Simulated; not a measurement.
# Br2Li2O4H8, a composed functional: a self-consistent calculation at fixed positions

Program: an electronic-structure code (development build), plane waves with its own PAW datasets. The cell is a slab in vacuum. It was generated, and needn't be a real material.

## Input

Lengths are in Å, energies in eV and positions fractional. Keys for the starting density, mixing and convergence are left out.

```yaml
crystal:
  lattice:
    - [6.879297, 0.0, 0.0]
    - [-1.414331, 5.194483, 0.0]
    - [0.0, 0.0, 20.83404216]
  atoms:
    - { symbol: Br, position: [0.88057, 0.578932, 0.59201388] }
    - { symbol: Br, position: [0.707822, 0.79462, 0.40798612] }
    - { symbol: Li, position: [0.331121, 0.441504, 0.46744172] }
    - { symbol: Li, position: [0.249561, 0.927087, 0.53822572] }
    - { symbol: O, position: [0.085716, 0.175537, 0.50309698] }
    - { symbol: O, position: [0.501061, 0.178691, 0.49322817] }
    - { symbol: O, position: [0.18052, 0.714273, 0.44355159] }
    - { symbol: O, position: [0.403909, 0.646963, 0.55619485] }
    - { symbol: H, position: [0.024737, 0.214081, 0.54475511] }
    - { symbol: H, position: [0.554841, 0.134491, 0.45524273] }
    - { symbol: H, position: [0.235555, 0.871831, 0.41825286] }
    - { symbol: H, position: [0.344001, 0.489419, 0.58050088] }
    - { symbol: H, position: [0.029915, 0.673458, 0.43841929] }
    - { symbol: H, position: [0.550947, 0.68549, 0.56095506] }
    - { symbol: H, position: [0.953744, 0.121755, 0.47771133] }
    - { symbol: H, position: [0.621701, 0.241286, 0.52223982] }
kpoints:
  mp_grid: { grid: [3, 4, 1], shift: [0.5, 0.0, 0.0] }
magnetization:
  spin_polarized: false
scf:
  occupations: { method: fermi_dirac, width: 0.0349 }
  lower_state_search: "off"
hamiltonian:
  pseudopotentials: { kind: paw }
  xc: { exchange: r2scan, correlation: pbesol }
efield:
  axis: 3
  dipole_correction: true
  amplitude: -0.031
basis:
  ecutwfc: 500
```

## Result

- Free energy: -8425.5574 eV per cell, -526.5973 eV per atom (its zero depends on the PAW datasets)
- Energy extrapolated to zero smearing: -8425.5574 eV per cell
- Valence electrons: 52
- k-points at the start of the run: 7
- Spin: not polarised

Electrons near each atom are the smooth valence density's integral over a sphere (radii in Å: Br 1.40, Li 1.40, O 0.95, H 0.66). The spheres may overlap, only waves up to 11 Å⁻¹ are summed, and the values aren't ionic charges.

| Atom | Electrons |
|---|---|
| Br 1 | 6.10 |
| Br 2 | 6.10 |
| Li 3 | 2.94 |
| Li 4 | 2.82 |
| O 5 | 5.97 |
| O 6 | 6.05 |
| O 7 | 5.99 |
| O 8 | 6.02 |
| H 9 | 0.95 |
| H 10 | 1.15 |
| H 11 | 1.00 |
| H 12 | 1.01 |
| H 13 | 0.94 |
| H 14 | 1.00 |
| H 15 | 0.90 |
| H 16 | 0.93 |

Long-wave Fourier components of the smooth valence density, as its integral over the cell times exp(-iG·r), in electrons:

| h k l | d, Å | Re | Im |
|---|---|---|---|
| 0 0 1 | 20.834 | -47.7 | -0.07 |
| 0 0 2 | 10.417 | 36.5 | 0.15 |
| 0 0 3 | 6.945 | -22.5 | -0.24 |
| 1 0 0 | 6.638 | -1.53 | -6.29 |
| 1 0 1 | 6.324 | 2.12 | 8.06 |
| 1 0 -1 | 6.324 | 1.52 | 6.41 |
| 1 0 2 | 5.598 | -2.82 | -10.1 |
| 1 0 -2 | 5.598 | -2.14 | -8.56 |
| 0 0 4 | 5.208 | 9.89 | 0.34 |
| 0 1 0 | 5.194 | -2.82 | 7.50 |
| 0 1 1 | 5.040 | 3.48 | -9.31 |
| 0 1 -1 | 5.040 | 0.35 | -1.42 |
| 1 0 3 | 4.798 | 3.06 | 10.5 |
| 1 0 -3 | 4.798 | 2.98 | 11.3 |

This state isn't known to be the ground state.
